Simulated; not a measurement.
# Nd2Pd2P2, PBE +U: a self-consistent calculation at fixed positions

Program: an electronic-structure code (development build), plane waves with its own PAW datasets. The cell is strained, with displaced atoms. It was generated, and needn't be a real material.

## Input

Lengths are in Å, energies in eV and positions fractional. Keys for the starting density, mixing and convergence are left out.

```yaml
crystal:
  lattice:
    - [2.037878, 3.53438, -0.002221]
    - [-2.142423, 3.594739, 0.033469]
    - [-0.064939, 0.032827, 7.643188]
  atoms:
    - { symbol: Nd, position: [0.043278, 0.06353, 0.475015], spin: 3.0 }
    - { symbol: Nd, position: [0.998908, 0.003373, 0.024111], spin: 3.0 }
    - { symbol: Pd, position: [0.717384, 0.609581, 0.736797], spin: 1.0 }
    - { symbol: Pd, position: [0.415217, 0.339543, 0.246664], spin: 1.0 }
    - { symbol: P, position: [0.289253, 0.389063, 0.73916] }
    - { symbol: P, position: [0.613083, 0.68688, 0.253023] }
kpoints:
  mp_grid: { grid: [5, 5, 3], shift: [0.0, 0.0, 0.5] }
magnetization:
  spin_polarized: true
scf:
  occupations: { method: fermi_dirac }
hamiltonian:
  pseudopotentials: { kind: paw }
  xc: pbe
  hubbard:
    projectors: all-electron-ortho-atomic
    sites: [{ species: Nd, l: f, u_eff: 3.73 }]
basis:
  ecutwfc: 420
```

## Result

- Free energy: -30122.0447 eV per cell, -5020.3408 eV per atom (its zero depends on the PAW datasets)
- Energy extrapolated to zero smearing: -30122.0050 eV per cell
- Valence electrons: 74
- k-points at the start of the run: 38
- Spin: collinear
- Total spin moment of the cell: about 6.2 μB

Electrons near each atom are the smooth valence density's integral over a sphere (radii in Å: Nd 1.40, Pd 1.40, P 1.39). The spheres may overlap, only waves up to 11 Å⁻¹ are summed, and the values aren't ionic charges. The spin moments are the program's own, from other spheres that don't overlap.

| Atom | Electrons | Spin moment, μB |
|---|---|---|
| Nd 1 | 11.65 | 2.99 |
| Nd 2 | 11.57 | 3.01 |
| Pd 3 | 17.77 | -0.02 |
| Pd 4 | 17.99 | -0.02 |
| P 5 | 5.19 | -0.02 |
| P 6 | 5.61 | -0.02 |

Long-wave Fourier components of the smooth valence density, as its integral over the cell times exp(-iG·r), in electrons:

| h k l | d, Å | Re | Im |
|---|---|---|---|
| 0 0 1 | 7.642 | -1.42 | -3.76 |
| 0 0 2 | 3.821 | -16.4 | -3.01 |
| 0 1 0 | 3.651 | -4.82 | -5.39 |
| 1 1 0 | 3.563 | 6.55 | -3.74 |
| 1 0 0 | 3.560 | -0.96 | 3.37 |
| 0 1 1 | 3.319 | -14.1 | -4.14 |
| 0 1 -1 | 3.270 | 16.7 | 7.72 |
| 1 1 1 | 3.240 | 20.6 | -2.99 |
| 1 0 -1 | 3.240 | 15.4 | -6.18 |
| 1 1 -1 | 3.219 | -16.4 | 13.7 |
| 1 0 1 | 3.214 | -14.8 | 7.99 |
| 0 1 2 | 2.665 | 26.4 | 1.37 |
| 1 0 -2 | 2.618 | 20.5 | -6.42 |
| 1 1 2 | 2.617 | 14.6 | -3.89 |

This state isn't known to be the ground state. An open f shell has many self-consistent states, and a run often ends in a higher one.
